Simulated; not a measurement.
# Sr2Ti2Bi2, PBE: a self-consistent calculation at fixed positions

Program: an electronic-structure code (development build), plane waves with its own PAW datasets. The cell is a known structure type with other elements put in, then strained and with its atoms displaced. It was generated, and needn't be a real material.

## Input

Lengths are in Å, energies in eV and positions fractional. Keys for the starting density, mixing and convergence are left out.

```yaml
crystal:
  lattice:
    - [4.746745, -0.000968, 0.000921]
    - [-2.374211, 4.110824, -0.002752]
    - [0.001601, -0.004602, 8.254278]
  atoms:
    - { symbol: Sr, position: [0.950804, 0.970963, 0.034725] }
    - { symbol: Sr, position: [0.091241, 0.049901, 0.49938] }
    - { symbol: Ti, position: [0.285011, 0.690797, 0.256932] }
    - { symbol: Ti, position: [0.717905, 0.396802, 0.736219] }
    - { symbol: Bi, position: [0.322271, 0.719524, 0.74664] }
    - { symbol: Bi, position: [0.656127, 0.349138, 0.246963] }
kpoints:
  mp_grid: { grid: [5, 5, 2], shift: [0.0, 0.0, 0.0] }
magnetization:
  spin_polarized: false
scf:
  occupations: { method: fermi_dirac }
  lower_state_search: "off"
hamiltonian:
  pseudopotentials: { kind: paw }
  xc: pbe
basis:
  ecutwfc: 420
```

## Result

- Free energy: -36878.8490 eV per cell, -6146.4748 eV per atom (its zero depends on the PAW datasets)
- Energy extrapolated to zero smearing: -36878.6558 eV per cell
- Valence electrons: 74
- k-points at the start of the run: 26
- Spin: not polarised

Electrons near each atom are the smooth valence density's integral over a sphere (radii in Å: Sr 1.40, Ti 1.40, Bi 1.40). The spheres may overlap, only waves up to 11 Å⁻¹ are summed, and the values aren't ionic charges.

| Atom | Electrons |
|---|---|
| Sr 1 | 8.16 |
| Sr 2 | 8.20 |
| Ti 3 | 10.95 |
| Ti 4 | 10.89 |
| Bi 5 | 13.15 |
| Bi 6 | 13.18 |

Long-wave Fourier components of the smooth valence density, as its integral over the cell times exp(-iG·r), in electrons:

| h k l | d, Å | Re | Im |
|---|---|---|---|
| 0 0 1 | 8.254 | -1.68 | -1.98 |
| 0 0 2 | 4.127 | -26.6 | -4.28 |
| 1 -1 0 | 4.111 | -11.0 | -7.43 |
| 0 1 0 | 4.110 | -6.29 | 3.95 |
| 1 0 0 | 4.110 | -2.78 | -2.21 |
| 1 -1 1 | 3.682 | -1.71 | 0.14 |
| 0 1 -1 | 3.681 | 4.84 | 3.65 |
| 1 0 -1 | 3.679 | 0.16 | 4.70 |
| 1 -1 -1 | 3.679 | 3.16 | 4.59 |
| 1 0 1 | 3.679 | 1.29 | 4.91 |
| 0 1 1 | 3.678 | -3.48 | 1.46 |
| 1 -1 2 | 2.914 | 24.8 | 2.90 |
| 0 1 -2 | 2.914 | 23.2 | -3.52 |
| 1 0 -2 | 2.913 | 15.8 | 0.75 |

This state isn't known to be the ground state.
